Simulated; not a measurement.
# Cs4B2As4, a composed functional: a self-consistent calculation at fixed positions

Program: an electronic-structure code (development build), plane waves with its own PAW datasets. The cell is a known structure type with other elements put in, at an estimated volume, with no exact symmetry. It was generated, and needn't be a real material.

## Input

Lengths are in Å, energies in eV and positions fractional. Keys for the starting density, mixing and convergence are left out.

```yaml
crystal:
  lattice:
    - [0.00419355, -0.00412417, 6.72194642]
    - [6.7548248, -3.61495749, 3.36740725]
    - [6.74162865, 3.59807923, -3.35896762]
  atoms:
    - { symbol: Cs, position: [0.367963, 0.980384, 0.702452] }
    - { symbol: Cs, position: [0.681627, 0.967068, 0.320954] }
    - { symbol: Cs, position: [0.18098, 0.709001, 0.043497] }
    - { symbol: Cs, position: [0.828909, 0.301595, 0.978289] }
    - { symbol: B, position: [0.255082, 0.501362, 0.532602] }
    - { symbol: B, position: [0.792631, 0.479439, 0.520571] }
    - { symbol: As, position: [0.337754, 0.767306, 0.432315] }
    - { symbol: As, position: [0.645218, 0.241979, 0.592633] }
    - { symbol: As, position: [0.187676, 0.436593, 0.735612] }
    - { symbol: As, position: [0.849741, 0.571808, 0.246716] }
kpoints:
  mp_grid: { grid: [4, 3, 3], shift: [0.5, 0.5, 0.5] }
magnetization:
  spin_polarized: false
scf:
  occupations: { method: fermi_dirac }
  lower_state_search: "off"
hamiltonian:
  pseudopotentials: { kind: paw }
  xc: { exchange: { slater: 0.51, pbe: 0.49 }, correlation: pbe }
basis:
  ecutwfc: 420
```

## Result

- Free energy: -41696.6198 eV per cell, -4169.6620 eV per atom (its zero depends on the PAW datasets)
- Energy extrapolated to zero smearing: -41696.5025 eV per cell
- Valence electrons: 102
- k-points at the start of the run: 18
- Spin: not polarised

Electrons near each atom are the smooth valence density's integral over a sphere (radii in Å: Cs 1.40, B 1.15, As 1.40). The spheres may overlap, only waves up to 11 Å⁻¹ are summed, and the values aren't ionic charges.

| Atom | Electrons |
|---|---|
| Cs 1 | 6.69 |
| Cs 2 | 6.69 |
| Cs 3 | 6.69 |
| Cs 4 | 6.70 |
| B 5 | 2.60 |
| B 6 | 2.20 |
| As 7 | 13.86 |
| As 8 | 13.84 |
| As 9 | 14.21 |
| As 10 | 13.86 |

Long-wave Fourier components of the smooth valence density, as its integral over the cell times exp(-iG·r), in electrons:

| h k l | d, Å | Re | Im |
|---|---|---|---|
| 0 1 1 | 6.748 | 22.9 | -1.70 |
| 0 1 0 | 6.365 | -18.2 | 2.67 |
| 0 0 1 | 6.352 | -21.3 | 2.04 |
| 1 1 0 | 6.020 | 1.04 | 2.93 |
| 1 0 -1 | 6.014 | 0.18 | 8.24 |
| 1 1 -1 | 4.919 | 6.87 | -4.54 |
| 1 0 0 | 4.913 | -2.77 | -1.48 |
| 1 2 0 | 3.980 | 25.3 | -4.18 |
| 1 -1 -1 | 3.974 | 22.1 | -0.77 |
| 1 1 1 | 3.970 | -19.6 | 0.82 |
| 1 0 -2 | 3.970 | -16.1 | -1.84 |
| 0 2 1 | 3.821 | -10.1 | -2.33 |
| 0 1 2 | 3.812 | -6.74 | 5.79 |
| 1 2 1 | 3.741 | 0.22 | 1.90 |

This state isn't known to be the ground state.
